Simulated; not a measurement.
# F6NiBa2, HSE06: a self-consistent calculation at fixed positions

Program: an electronic-structure code (development build), plane waves with its own PAW datasets. The cell is a known structure type with other elements put in, at an estimated volume. It was generated, and needn't be a real material.

## Input

Lengths are in Å, energies in eV and positions fractional. Keys for the starting density, mixing and convergence are left out.

```yaml
crystal:
  lattice:
    - [0.0, 4.196748, 4.196748]
    - [4.196748, 0.0, 4.196748]
    - [4.196748, 4.196748, 0.0]
  atoms:
    - { symbol: F, position: [0.798, 0.202, 0.202] }
    - { symbol: F, position: [0.202, 0.798, 0.202] }
    - { symbol: F, position: [0.202, 0.798, 0.798] }
    - { symbol: F, position: [0.798, 0.202, 0.798] }
    - { symbol: F, position: [0.202, 0.202, 0.798] }
    - { symbol: F, position: [0.798, 0.798, 0.202] }
    - { symbol: Ni, position: [0.0, 0.0, 0.0] }
    - { symbol: Ba, position: [0.25, 0.25, 0.25] }
    - { symbol: Ba, position: [0.75, 0.75, 0.75] }
kpoints:
  mp_grid: { grid: [2, 2, 2], shift: [0, 0, 0] }
magnetization:
  spin_polarized: false
scf:
  occupations: { method: fermi_dirac, width: 0.0389 }
hamiltonian:
  pseudopotentials: { kind: paw }
  xc: hse06
basis:
  ecutwfc: 420
```

## Result

The hybrid ran on the mesh above. Its free energy and density were then corrected to a 4×4×4 mesh, by adding the change that a PBE run showed between the two meshes.

- Free energy: -22600.3324 eV per cell, -2511.1480 eV per atom (its zero depends on the PAW datasets)
- Valence electrons: 80
- k-points at the start of the run: 3
- Spin: not polarised

Electrons near each atom are the smooth valence density's integral over a sphere (radii in Å: F 0.96, Ni 1.38, Ba 1.40). The spheres may overlap, only waves up to 11 Å⁻¹ are summed, and the values aren't ionic charges.

| Atom | Electrons |
|---|---|
| F 1 | 6.85 |
| F 2 | 6.85 |
| F 3 | 6.85 |
| F 4 | 6.85 |
| F 5 | 6.85 |
| F 6 | 6.85 |
| Ni 7 | 21.95 |
| Ba 8 | 7.25 |
| Ba 9 | 7.25 |

Long-wave Fourier components of the smooth valence density, as its integral over the cell times exp(-iG·r), in electrons:

| h k l | d, Å | Re | Im |
|---|---|---|---|
| 0 1 0 | 4.846 | 27.2 | 0.00 |
| 1 0 0 | 4.846 | 27.2 | 0.00 |
| 1 1 1 | 4.846 | 27.2 | 0.00 |
| 0 0 1 | 4.846 | 27.2 | 0.00 |
| 0 1 1 | 4.197 | 19.3 | 0.00 |
| 1 0 1 | 4.197 | 19.3 | 0.00 |
| 1 1 0 | 4.197 | 19.3 | 0.00 |
| 1 1 2 | 2.967 | 13.0 | 0.00 |
| 1 -1 0 | 2.967 | 13.0 | 0.00 |
| 0 1 -1 | 2.967 | 13.0 | 0.00 |
| 1 0 -1 | 2.967 | 13.0 | 0.00 |
| 1 2 1 | 2.967 | 13.0 | 0.00 |
| 2 1 1 | 2.967 | 13.0 | 0.00 |
| 0 1 2 | 2.531 | 10.4 | 0.00 |

This state isn't known to be the ground state.
